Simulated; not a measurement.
# Pb2Sb2C4Cl2, HSE06: a self-consistent calculation at fixed positions

Program: an electronic-structure code (development build), plane waves with its own PAW datasets. The cell is a known structure type with other elements put in, then strained and with its atoms displaced. It was generated, and needn't be a real material.

## Input

Lengths are in Å, energies in eV and positions fractional. Keys for the starting density, mixing and convergence are left out.

```yaml
crystal:
  lattice:
    - [5.488298, -0.001687, 0.004125]
    - [2.745993, -6.006568, -0.023977]
    - [-0.004011, -0.023171, -5.392839]
  atoms:
    - { symbol: Pb, position: [0.402723, 0.272896, 0.769616] }
    - { symbol: Pb, position: [0.658944, 0.718065, 0.232552] }
    - { symbol: Sb, position: [0.125252, 0.821604, 0.766997] }
    - { symbol: Sb, position: [0.912944, 0.146141, 0.263066] }
    - { symbol: C, position: [0.233028, 0.984306, 0.97261] }
    - { symbol: C, position: [0.757291, 0.015095, 0.489888] }
    - { symbol: C, position: [0.756024, 0.015706, 0.97149] }
    - { symbol: C, position: [0.278591, 0.002416, 0.481272] }
    - { symbol: Cl, position: [0.684606, 0.50781, 0.742038] }
    - { symbol: Cl, position: [0.246471, 0.504681, 0.222832] }
kpoints:
  mp_grid: { grid: [2, 2, 2], shift: [0, 0, 0] }
magnetization:
  spin_polarized: false
scf:
  occupations: { method: fermi_dirac, width: 0.049 }
hamiltonian:
  pseudopotentials: { kind: paw }
  xc: hse06
basis:
  ecutwfc: 420
```

## Result

The hybrid ran on the mesh above. Its free energy and density were then corrected to a 4×3×4 mesh, by adding the change that a PBE run showed between the two meshes.

- Free energy: -39945.0304 eV per cell, -3994.5030 eV per atom (its zero depends on the PAW datasets)
- Valence electrons: 88
- k-points at the start of the run: 8
- Spin: not polarised

Electrons near each atom are the smooth valence density's integral over a sphere (radii in Å: Pb 1.40, Sb 1.40, C 1.06, Cl 1.28). The spheres may overlap, only waves up to 11 Å⁻¹ are summed, and the values aren't ionic charges.

| Atom | Electrons |
|---|---|
| Pb 1 | 12.01 |
| Pb 2 | 11.87 |
| Sb 3 | 13.63 |
| Sb 4 | 13.62 |
| C 5 | 3.79 |
| C 6 | 3.67 |
| C 7 | 3.61 |
| C 8 | 3.42 |
| Cl 9 | 6.30 |
| Cl 10 | 6.25 |

Long-wave Fourier components of the smooth valence density, as its integral over the cell times exp(-iG·r), in electrons:

| h k l | d, Å | Re | Im |
|---|---|---|---|
| 0 1 0 | 6.006 | 11.4 | 1.30 |
| 0 0 1 | 5.393 | 3.48 | 0.60 |
| 1 1 0 | 4.993 | 12.7 | 2.14 |
| 1 0 0 | 4.991 | 1.97 | 0.23 |
| 0 1 1 | 4.030 | -0.72 | 1.03 |
| 0 1 -1 | 3.995 | -1.29 | 2.79 |
| 1 0 -1 | 3.672 | -16.9 | 3.64 |
| 1 1 1 | 3.668 | -12.7 | 6.01 |
| 1 1 -1 | 3.660 | 12.8 | -2.37 |
| 1 0 1 | 3.654 | 15.8 | -7.74 |
| 1 2 0 | 3.236 | 17.8 | -1.73 |
| 1 -1 0 | 3.234 | 11.7 | -1.93 |
| 0 2 0 | 3.003 | -5.74 | -3.42 |
| 1 -1 -1 | 2.783 | -28.1 | 2.37 |

This state isn't known to be the ground state.
